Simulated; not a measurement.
# Pd4Zr4Si4, r2SCAN: a self-consistent calculation at fixed positions

Program: an electronic-structure code (development build), plane waves with its own PAW datasets. The cell is a known structure type with other elements put in, then strained and with its atoms displaced. It was generated, and needn't be a real material.

## Input

Lengths are in Å, energies in eV and positions fractional. Keys for the starting density, mixing and convergence are left out.

```yaml
crystal:
  lattice:
    - [6.466691, 0.044794, -0.136376]
    - [0.026492, 3.783546, -0.042349]
    - [-0.15586, -0.081833, 6.995015]
  atoms:
    - { symbol: Pd, position: [0.149413, 0.23424, 0.061916] }
    - { symbol: Pd, position: [0.355085, 0.729122, 0.562659] }
    - { symbol: Pd, position: [0.6344, 0.210759, 0.447149] }
    - { symbol: Pd, position: [0.839142, 0.768338, 0.915843] }
    - { symbol: Zr, position: [0.04652, 0.259339, 0.699922] }
    - { symbol: Zr, position: [0.481552, 0.720415, 0.190426] }
    - { symbol: Zr, position: [0.543219, 0.220697, 0.838351] }
    - { symbol: Zr, position: [0.984496, 0.728185, 0.352849] }
    - { symbol: Si, position: [0.259765, 0.242137, 0.381304] }
    - { symbol: Si, position: [0.244115, 0.778657, 0.879483] }
    - { symbol: Si, position: [0.768173, 0.244283, 0.127528] }
    - { symbol: Si, position: [0.702385, 0.731823, 0.622402] }
kpoints:
  mp_grid: { grid: [3, 5, 3], shift: [0.5, 0.0, 0.5] }
magnetization:
  spin_polarized: false
scf:
  occupations: { method: fermi_dirac, width: 0.0574 }
  lower_state_search: "off"
hamiltonian:
  pseudopotentials: { kind: paw }
  xc: r2scan
basis:
  ecutwfc: 500
```

## Result

- Free energy: -47286.5290 eV per cell, -3940.5441 eV per atom (its zero depends on the PAW datasets)
- Energy extrapolated to zero smearing: -47286.5121 eV per cell
- Valence electrons: 136
- k-points at the start of the run: 23
- Spin: not polarised

Electrons near each atom are the smooth valence density's integral over a sphere (radii in Å: Pd 1.40, Zr 1.40, Si 1.40). The spheres may overlap, only waves up to 11 Å⁻¹ are summed, and the values aren't ionic charges.

| Atom | Electrons |
|---|---|
| Pd 1 | 17.94 |
| Pd 2 | 18.11 |
| Pd 3 | 18.02 |
| Pd 4 | 17.97 |
| Zr 5 | 10.38 |
| Zr 6 | 10.33 |
| Zr 7 | 10.48 |
| Zr 8 | 10.28 |
| Si 9 | 4.35 |
| Si 10 | 4.30 |
| Si 11 | 4.11 |
| Si 12 | 4.61 |

Long-wave Fourier components of the smooth valence density, as the integral over the cell of the density times exp(-iG·r), in electrons:

| h k l | d, Å | Re | Im |
|---|---|---|---|
| 0 0 1 | 6.989 | -1.59 | 3.73 |
| 1 0 0 | 6.462 | -3.22 | -0.55 |
| 1 0 -1 | 4.850 | 20.7 | -0.49 |
| 1 0 1 | 4.646 | 15.5 | 3.04 |
| 0 1 0 | 3.783 | 3.24 | 0.15 |
| 0 0 2 | 3.494 | 19.4 | 5.16 |
| 0 1 -1 | 3.358 | 2.84 | -4.92 |
| 0 1 1 | 3.296 | 1.53 | -2.50 |
| 1 1 0 | 3.283 | -2.43 | 3.09 |
| 1 -1 0 | 3.246 | 1.00 | 4.53 |
| 2 0 0 | 3.231 | 4.74 | -5.66 |
| 1 0 -2 | 3.131 | 23.9 | -3.01 |
| 1 1 -1 | 3.020 | -24.6 | -3.51 |
| 1 0 2 | 3.020 | -28.7 | 1.68 |

This state isn't known to be the ground state.
